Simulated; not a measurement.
# CsIO3, PBE: a self-consistent calculation at fixed positions

Program: an electronic-structure code (development build), plane waves with its own PAW datasets. The cell matches entry 4002889 of the Crystallography Open Database, at 0.988 times its volume per atom.

## Input

Lengths are in Å, energies in eV and positions fractional. Keys for the starting density, mixing and convergence are left out.

```yaml
crystal:
  lattice:
    - [3.289756, 1.899344, 2.685227]
    - [-3.289756, 1.899344, 2.685227]
    - [0.0, -3.798687, 2.685227]
  atoms:
    - { symbol: Cs, position: [0.3119, 0.3119, 0.3119] }
    - { symbol: I, position: [0.8033, 0.8033, 0.8033] }
    - { symbol: O, position: [0.8117, 0.3986, 0.8117] }
    - { symbol: O, position: [0.8117, 0.8117, 0.3986] }
    - { symbol: O, position: [0.3986, 0.8117, 0.8117] }
kpoints:
  mp_grid: { grid: [4, 4, 4], shift: [0.5, 0.5, 0.5] }
magnetization:
  spin_polarized: false
scf:
  occupations: { method: cold, width: 0.0878 }
  lower_state_search: "off"
hamiltonian:
  pseudopotentials: { kind: paw }
  xc: pbe
basis:
  ecutwfc: 420
```

## Result

- Free energy: -14882.8653 eV per cell, -2976.5731 eV per atom (its zero depends on the PAW datasets)
- Energy extrapolated to zero smearing: -14882.8653 eV per cell
- Valence electrons: 44
- k-points at the start of the run: 10
- Spin: not polarised

Electrons near each atom are the smooth valence density's integral over a sphere (radii in Å: Cs 1.40, I 1.40, O 0.95). The spheres may overlap, only waves up to 11 Å⁻¹ are summed, and the values aren't ionic charges.

| Atom | Electrons |
|---|---|
| Cs 1 | 6.71 |
| I 2 | 15.59 |
| O 3 | 5.64 |
| O 4 | 5.64 |
| O 5 | 5.64 |

Long-wave Fourier components of the smooth valence density, as the integral over the cell of the density times exp(-iG·r), in electrons:

| h k l | d, Å | Re | Im |
|---|---|---|---|
| 0 0 1 | 4.652 | 1.88 | 13.9 |
| 0 1 0 | 4.652 | 1.88 | 13.9 |
| 1 0 0 | 4.652 | 1.88 | 13.9 |
| 0 1 -1 | 3.290 | 10.7 | 0.00 |
| 1 0 -1 | 3.290 | 10.7 | 0.00 |
| 1 -1 0 | 3.290 | 10.7 | 0.00 |
| 0 1 1 | 3.289 | -11.8 | 3.13 |
| 1 0 1 | 3.289 | -11.8 | 3.13 |
| 1 1 0 | 3.289 | -11.8 | 3.13 |
| 1 1 -1 | 2.686 | -3.90 | -2.62 |
| 1 -1 1 | 2.686 | -3.90 | -2.62 |
| 1 -1 -1 | 2.686 | -3.90 | 2.62 |
| 1 1 1 | 2.685 | 6.84 | -5.62 |
| 0 0 2 | 2.326 | -11.0 | 14.5 |

This state isn't known to be the ground state.
